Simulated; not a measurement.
# EuCo2Al9, PBE: a self-consistent calculation at fixed positions

Program: an electronic-structure code (development build), plane waves with its own PAW datasets. The cell is strained, with displaced atoms. It was generated, and needn't be a real material.

## Input

Lengths are in Å, energies in eV and positions fractional. Keys for the starting density, mixing and convergence are left out.

```yaml
crystal:
  lattice:
    - [7.784872, -0.094726, 0.080586]
    - [-3.974471, 6.847294, -0.08724]
    - [0.03994, -0.026867, 3.970239]
  atoms:
    - { symbol: Eu, position: [0.000164, 0.995029, 0.002495] }
    - { symbol: Co, position: [0.327869, 0.666063, 0.004728] }
    - { symbol: Co, position: [0.665849, 0.332639, 0.01619] }
    - { symbol: Al, position: [0.499104, 0.000191, 0.011788] }
    - { symbol: Al, position: [0.507417, 0.513749, 0.002615] }
    - { symbol: Al, position: [0.997193, 0.501272, 0.97844] }
    - { symbol: Al, position: [0.208546, 0.429443, 0.509786] }
    - { symbol: Al, position: [0.789724, 0.217765, 0.486467] }
    - { symbol: Al, position: [0.586553, 0.79945, 0.500635] }
    - { symbol: Al, position: [0.796437, 0.574042, 0.513857] }
    - { symbol: Al, position: [0.21104, 0.78362, 0.522752] }
    - { symbol: Al, position: [0.426814, 0.217211, 0.511826] }
kpoints:
  mp_grid: { grid: [3, 3, 5], shift: [0.5, 0.5, 0.5] }
magnetization:
  spin_polarized: false
scf:
  occupations: { method: fermi_dirac }
  lower_state_search: "off"
hamiltonian:
  pseudopotentials: { kind: paw }
  xc: pbe
basis:
  ecutwfc: 420
```

## Result

- Free energy: -23854.2763 eV per cell, -1987.8564 eV per atom (its zero depends on the PAW datasets)
- Energy extrapolated to zero smearing: -23853.8086 eV per cell
- Valence electrons: 78
- k-points at the start of the run: 23
- Spin: not polarised

Electrons near each atom are the smooth valence density's integral over a sphere (radii in Å: Eu 1.40, Co 1.39, Al 1.40). The spheres may overlap, only waves up to 11 Å⁻¹ are summed, and the values aren't ionic charges.

| Atom | Electrons |
|---|---|
| Eu 1 | 14.67 |
| Co 2 | 17.26 |
| Co 3 | 17.26 |
| Al 4 | 2.41 |
| Al 5 | 2.35 |
| Al 6 | 2.56 |
| Al 7 | 2.19 |
| Al 8 | 2.21 |
| Al 9 | 2.14 |
| Al 10 | 2.22 |
| Al 11 | 2.22 |
| Al 12 | 2.15 |

Long-wave Fourier components of the smooth valence density, as its integral over the cell times exp(-iG·r), in electrons:

| h k l | d, Å | Re | Im |
|---|---|---|---|
| 1 -1 0 | 6.825 | -5.99 | -0.72 |
| 0 1 0 | 6.798 | -5.37 | 0.58 |
| 1 0 0 | 6.685 | -4.59 | -0.06 |
| 0 0 1 | 3.969 | 36.6 | -1.64 |
| 1 -2 0 | 3.958 | 38.7 | -0.42 |
| 2 -1 0 | 3.891 | 38.2 | 0.59 |
| 1 1 0 | 3.876 | 38.1 | 1.06 |
| 1 -1 1 | 3.468 | -3.92 | 0.15 |
| 0 1 -1 | 3.448 | -1.96 | -0.03 |
| 1 0 1 | 3.429 | -1.73 | 0.57 |
| 2 -2 0 | 3.413 | -1.62 | -0.98 |
| 0 1 1 | 3.408 | -3.99 | 0.89 |
| 0 2 0 | 3.399 | -2.31 | 0.54 |
| 1 0 -1 | 3.397 | -3.83 | -1.25 |

This state isn't known to be the ground state.
